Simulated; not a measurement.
# Cs2NiF6Y, PBE +U: a self-consistent calculation at fixed positions

Program: an electronic-structure code (development build), plane waves with its own PAW datasets. The cell is a known structure type with other elements put in, then strained and with its atoms displaced. It was generated, and needn't be a real material.

## Input

Lengths are in Å, energies in eV and positions fractional. Keys for the starting density, mixing and convergence are left out.

```yaml
crystal:
  lattice:
    - [0.166568, 4.237902, 4.380197]
    - [4.475091, -0.228012, 4.774777]
    - [4.289343, 4.446734, -0.042264]
  atoms:
    - { symbol: Cs, position: [0.225115, 0.237448, 0.269506] }
    - { symbol: Cs, position: [0.791721, 0.750257, 0.718651] }
    - { symbol: Ni, position: [0.994457, 0.002144, 0.012142] }
    - { symbol: F, position: [0.791457, 0.204021, 0.219105] }
    - { symbol: F, position: [0.19202, 0.749341, 0.248498] }
    - { symbol: F, position: [0.253142, 0.78015, 0.776204] }
    - { symbol: F, position: [0.782627, 0.180706, 0.768607] }
    - { symbol: F, position: [0.23319, 0.242229, 0.773671] }
    - { symbol: F, position: [0.791045, 0.768279, 0.210544] }
    - { symbol: "Y", position: [0.474776, 0.511768, 0.480059] }
kpoints:
  mp_grid: { grid: [4, 4, 4], shift: [0.5, 0.0, 0.0] }
magnetization:
  spin_polarized: true
scf:
  occupations: { method: methfessel_paxton, width: 0.0863 }
hamiltonian:
  pseudopotentials: { kind: paw }
  xc: pbe
  hubbard:
    projectors: all-electron-ortho-atomic
    sites: [{ species: Ni, l: d, u_eff: 2.33 }]
    double_counting: amf
basis:
  ecutwfc: 420
```

## Result

- Free energy: -25888.7137 eV per cell, -2588.8714 eV per atom (its zero depends on the PAW datasets)
- Energy extrapolated to zero smearing: -25888.7147 eV per cell
- Valence electrons: 89
- k-points at the start of the run: 32
- Spin: collinear
- Total spin moment of the cell: about -1.0 μB

Electrons near each atom are the smooth valence density's integral over a sphere (radii in Å: Cs 1.40, Ni 1.38, F 0.96, Y 1.40). The spheres may overlap, only waves up to 11 Å⁻¹ are summed, and the values aren't ionic charges. The spin moments are the program's own, from other spheres that don't overlap.

| Atom | Electrons | Spin moment, μB |
|---|---|---|
| Cs 1 | 6.73 | 0.01 |
| Cs 2 | 6.74 | 0.01 |
| Ni 3 | 18.12 | -1.31 |
| F 4 | 6.78 | -0.02 |
| F 5 | 6.73 | -0.02 |
| F 6 | 6.70 | -0.02 |
| F 7 | 6.69 | -0.02 |
| F 8 | 6.69 | -0.01 |
| F 9 | 6.69 | -0.03 |
| Y 10 | 8.76 | 0.19 |

Eigenvalues of the Hubbard occupation matrices (spin up; spin down):

- Ni 3 3d: 0.11 0.45 0.99 0.99 0.99; 0.98 0.99 0.99 0.99 0.99

Long-wave Fourier components of the smooth valence density, as its integral over the cell times exp(-iG·r), in electrons:

| h k l | d, Å | Re | Im |
|---|---|---|---|
| 0 1 0 | 5.433 | 15.5 | 1.12 |
| 0 0 1 | 5.141 | 11.9 | -2.08 |
| 1 1 1 | 5.093 | 13.5 | -2.39 |
| 1 0 0 | 4.843 | 18.1 | -0.84 |
| 1 1 0 | 4.572 | 25.0 | 5.10 |
| 1 0 1 | 4.441 | 25.4 | -0.66 |
| 0 1 1 | 4.289 | 25.8 | -0.22 |
| 0 1 -1 | 3.350 | 16.8 | -2.00 |
| 1 2 1 | 3.259 | 15.7 | 6.74 |
| 1 1 2 | 3.087 | 15.5 | -1.18 |
| 1 -1 0 | 3.083 | 16.1 | 4.23 |
| 2 1 1 | 3.043 | 14.6 | -2.70 |
| 1 0 -1 | 3.011 | 14.2 | 5.54 |
| 1 2 0 | 2.877 | 8.12 | 1.12 |

This state isn't known to be the ground state.
